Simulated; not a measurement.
# BaMg2LiSi2, a composed functional: a self-consistent calculation at fixed positions

Program: an electronic-structure code (development build), plane waves with its own PAW datasets. The cell is a crystal's, with a point defect. It was generated, and needn't be a real material.

## Input

Lengths are in Å, energies in eV and positions fractional. Keys for the starting density, mixing and convergence are left out.

```yaml
crystal:
  lattice:
    - [2.231926, 3.924256, -0.007542]
    - [-2.13049, 3.865692, 0.048421]
    - [-2.270457, 1.313809, 8.698617]
  atoms:
    - { symbol: Ba, position: [0.068222, 0.952057, 0.980604] }
    - { symbol: Mg, position: [0.910676, 0.280565, 0.608231] }
    - { symbol: Mg, position: [0.156788, 0.693393, 0.424795] }
    - { symbol: Li, position: [0.45779, 0.105545, 0.317392] }
    - { symbol: Si, position: [0.733969, 0.450043, 0.254846] }
    - { symbol: Si, position: [0.264319, 0.567885, 0.720721] }
kpoints:
  mp_grid: { grid: [5, 5, 2], shift: [0.0, 0.5, 0.5] }
magnetization:
  spin_polarized: false
scf:
  occupations: { method: fermi_dirac, width: 0.1488 }
  lower_state_search: "off"
hamiltonian:
  pseudopotentials: { kind: paw }
  xc:
    exchange: { pbe: { weight: 1.0, kappa: 0.773, mu: 0.2223 } }
    correlation: lda
basis:
  ecutwfc: 420
```

## Result

- Free energy: -11396.8401 eV per cell, -1899.4733 eV per atom (its zero depends on the PAW datasets)
- Energy extrapolated to zero smearing: -11396.7351 eV per cell
- Valence electrons: 41
- k-points at the start of the run: 25
- Spin: not polarised

Electrons near each atom are the smooth valence density's integral over a sphere (radii in Å: Ba 1.40, Mg 1.40, Li 1.40, Si 1.40). The spheres may overlap, only waves up to 11 Å⁻¹ are summed, and the values aren't ionic charges.

| Atom | Electrons |
|---|---|
| Ba 1 | 7.42 |
| Mg 2 | 9.01 |
| Mg 3 | 9.04 |
| Li 4 | 2.87 |
| Si 5 | 3.22 |
| Si 6 | 3.26 |

Long-wave Fourier components of the smooth valence density, as its integral over the cell times exp(-iG·r), in electrons:

| h k l | d, Å | Re | Im |
|---|---|---|---|
| 0 0 1 | 8.661 | -9.16 | 0.11 |
| 0 0 2 | 4.331 | 5.83 | 0.95 |
| 1 1 0 | 3.845 | 12.3 | -0.84 |
| 1 0 0 | 3.798 | 13.0 | -4.97 |
| 1 1 1 | 3.741 | 3.93 | 1.00 |
| 0 1 1 | 3.738 | 13.2 | 0.74 |
| 1 0 -1 | 3.707 | -1.71 | -3.47 |
| 0 1 0 | 3.588 | -1.42 | -0.03 |
| 1 1 -1 | 3.324 | -6.54 | -2.95 |
| 0 1 2 | 3.294 | -8.29 | 6.13 |
| 1 0 1 | 3.287 | -6.71 | 5.49 |
| 1 1 2 | 3.133 | -4.65 | 1.49 |
| 1 0 -2 | 3.118 | -0.51 | -0.69 |
| 0 1 -1 | 3.009 | 0.73 | 1.47 |

This state isn't known to be the ground state.
